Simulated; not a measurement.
# Ca2Si2, a composed functional: a self-consistent calculation at fixed positions

Program: an electronic-structure code (development build), plane waves with its own PAW datasets. The cell is a known structure type with other elements put in, at an estimated volume, with no exact symmetry. It was generated, and needn't be a real material.

## Input

Lengths are in Å, energies in eV and positions fractional. Keys for the starting density, mixing and convergence are left out.

```yaml
crystal:
  lattice:
    - [3.98403571, 0.0113439, 0.00612319]
    - [1.97707444, -5.31866283, -0.00453716]
    - [-0.00609743, -0.00574377, -3.97505847]
  atoms:
    - { symbol: Ca, position: [0.657093, 0.708304, 0.712556] }
    - { symbol: Ca, position: [0.390092, 0.279882, 0.184779] }
    - { symbol: Si, position: [0.889701, 0.155703, 0.754489] }
    - { symbol: Si, position: [0.104797, 0.836955, 0.268778] }
kpoints:
  mp_grid: { grid: [5, 4, 5], shift: [0.0, 0.5, 0.0] }
magnetization:
  spin_polarized: false
scf:
  occupations: { method: fermi_dirac }
  lower_state_search: "off"
hamiltonian:
  pseudopotentials: { kind: paw }
  xc: { exchange: b88, correlation: none }
basis:
  ecutwfc: 420
```

## Result

- Free energy: -4846.2655 eV per cell, -1211.5664 eV per atom (its zero depends on the PAW datasets)
- Energy extrapolated to zero smearing: -4846.2314 eV per cell
- Valence electrons: 28
- k-points at the start of the run: 50
- Spin: not polarised

Electrons near each atom are the smooth valence density's integral over a sphere (radii in Å: Ca 1.40, Si 1.40). The spheres may overlap, only waves up to 11 Å⁻¹ are summed, and the values aren't ionic charges.

| Atom | Electrons |
|---|---|
| Ca 1 | 8.64 |
| Ca 2 | 8.67 |
| Si 3 | 3.42 |
| Si 4 | 3.38 |

Long-wave Fourier components of the smooth valence density, as its integral over the cell times exp(-iG·r), in electrons:

| h k l | d, Å | Re | Im |
|---|---|---|---|
| 0 1 0 | 5.324 | -0.52 | -0.06 |
| 0 0 1 | 3.975 | 0.95 | 0.40 |
| 1 0 0 | 3.738 | -6.01 | 1.39 |
| 1 1 0 | 3.724 | -4.25 | 1.01 |
| 0 1 1 | 3.190 | -8.61 | -4.27 |
| 0 1 -1 | 3.181 | 8.34 | -3.43 |
| 1 0 -1 | 2.728 | 7.37 | -3.06 |
| 1 1 -1 | 2.720 | -8.70 | 3.63 |
| 1 0 1 | 2.718 | -9.26 | -1.32 |
| 1 1 1 | 2.715 | 8.18 | 1.61 |
| 0 2 0 | 2.662 | -9.93 | -0.71 |
| 1 -1 0 | 2.658 | 8.48 | -1.60 |
| 1 2 0 | 2.643 | 9.62 | -0.65 |
| 0 2 1 | 2.215 | 3.04 | 1.11 |

This state isn't known to be the ground state.
